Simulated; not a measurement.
# C2OSeN3SiH5, r2SCAN: a self-consistent calculation at fixed positions

Program: an electronic-structure code (development build), plane waves with its own PAW datasets. The system is an isolated atom, molecule or cluster in a periodic box.

## Input

Lengths are in Å, energies in eV and positions fractional. Keys for the starting density, mixing and convergence are left out.

```yaml
crystal:
  lattice:
    - [14.373823, 0.0, 0.0]
    - [0.0, 11.627851, 0.0]
    - [0.0, 0.0, 12.185745]
  atoms:
    - { symbol: C, position: [0.345345758, 0.458038048, 0.606729352] }
    - { symbol: O, position: [0.28943305, 0.551503563, 0.568696317] }
    - { symbol: Se, position: [0.362843959, 0.64221596, 0.476083319] }
    - { symbol: "N", position: [0.38487916, 0.531236785, 0.366260031] }
    - { symbol: Si, position: [0.48451028, 0.475656675, 0.354242476] }
    - { symbol: "N", position: [0.585565401, 0.419525903, 0.341403782] }
    - { symbol: C, position: [0.661779031, 0.456273416, 0.414136944] }
    - { symbol: "N", position: [0.668011021, 0.416129429, 0.512282182] }
    - { symbol: H, position: [0.301962115, 0.405549801, 0.658596218] }
    - { symbol: H, position: [0.369073336, 0.409280864, 0.538238288] }
    - { symbol: H, position: [0.402978797, 0.49096128, 0.653472964] }
    - { symbol: H, position: [0.71056695, 0.519145903, 0.387909122] }
    - { symbol: H, position: [0.61946417, 0.35778404, 0.537113141] }
kpoints:
  mp_grid: { grid: [1, 1, 1], shift: [0.0, 0.0, 0.0] }
magnetization:
  spin_polarized: false
scf:
  occupations: { method: methfessel_paxton, width: 0.1639 }
  lower_state_search: "off"
hamiltonian:
  pseudopotentials: { kind: paw }
  xc: r2scan
basis:
  ecutwfc: 500
```

## Result

- Free energy: -8417.2474 eV per cell, -647.4806 eV per atom (its zero depends on the PAW datasets)
- Energy extrapolated to zero smearing: -8417.2474 eV per cell
- Valence electrons: 54
- k-points at the start of the run: 1
- Spin: not polarised

Electrons near each atom are the smooth valence density's integral over a sphere (radii in Å: C 1.06, O 0.95, Se 1.40, N 1.02, Si 1.40, H 0.66). The spheres may overlap, only waves up to 11 Å⁻¹ are summed, and the values aren't ionic charges.

| Atom | Electrons |
|---|---|
| C 1 | 4.81 |
| O 2 | 5.79 |
| Se 3 | 15.28 |
| N 4 | 5.02 |
| Si 5 | 4.87 |
| N 6 | 5.15 |
| C 7 | 4.80 |
| N 8 | 5.38 |
| H 9 | 0.90 |
| H 10 | 0.93 |
| H 11 | 0.91 |
| H 12 | 0.90 |
| H 13 | 0.95 |

Long-wave Fourier components of the smooth valence density, as its integral over the cell times exp(-iG·r), in electrons:

| h k l | d, Å | Re | Im |
|---|---|---|---|
| 1 0 0 | 14.374 | -32.5 | -14.9 |
| 0 0 1 | 12.186 | -43.8 | -8.20 |
| 0 1 0 | 11.628 | -43.8 | 5.77 |
| 1 0 1 | 9.295 | 30.5 | 21.4 |
| 1 0 -1 | 9.295 | 20.5 | 5.05 |
| 1 1 0 | 9.040 | 40.5 | 7.72 |
| 1 -1 0 | 9.040 | 11.7 | 13.8 |
| 0 1 1 | 8.412 | 35.1 | -0.16 |
| 0 1 -1 | 8.412 | 34.3 | -13.6 |
| 1 1 1 | 7.260 | -38.0 | -15.3 |
| 1 1 -1 | 7.260 | -28.2 | 4.84 |
| 1 -1 1 | 7.260 | -11.7 | -17.0 |
| 1 -1 -1 | 7.260 | -1.68 | -9.44 |
| 2 0 0 | 7.187 | -8.32 | 15.3 |

This state isn't known to be the ground state.
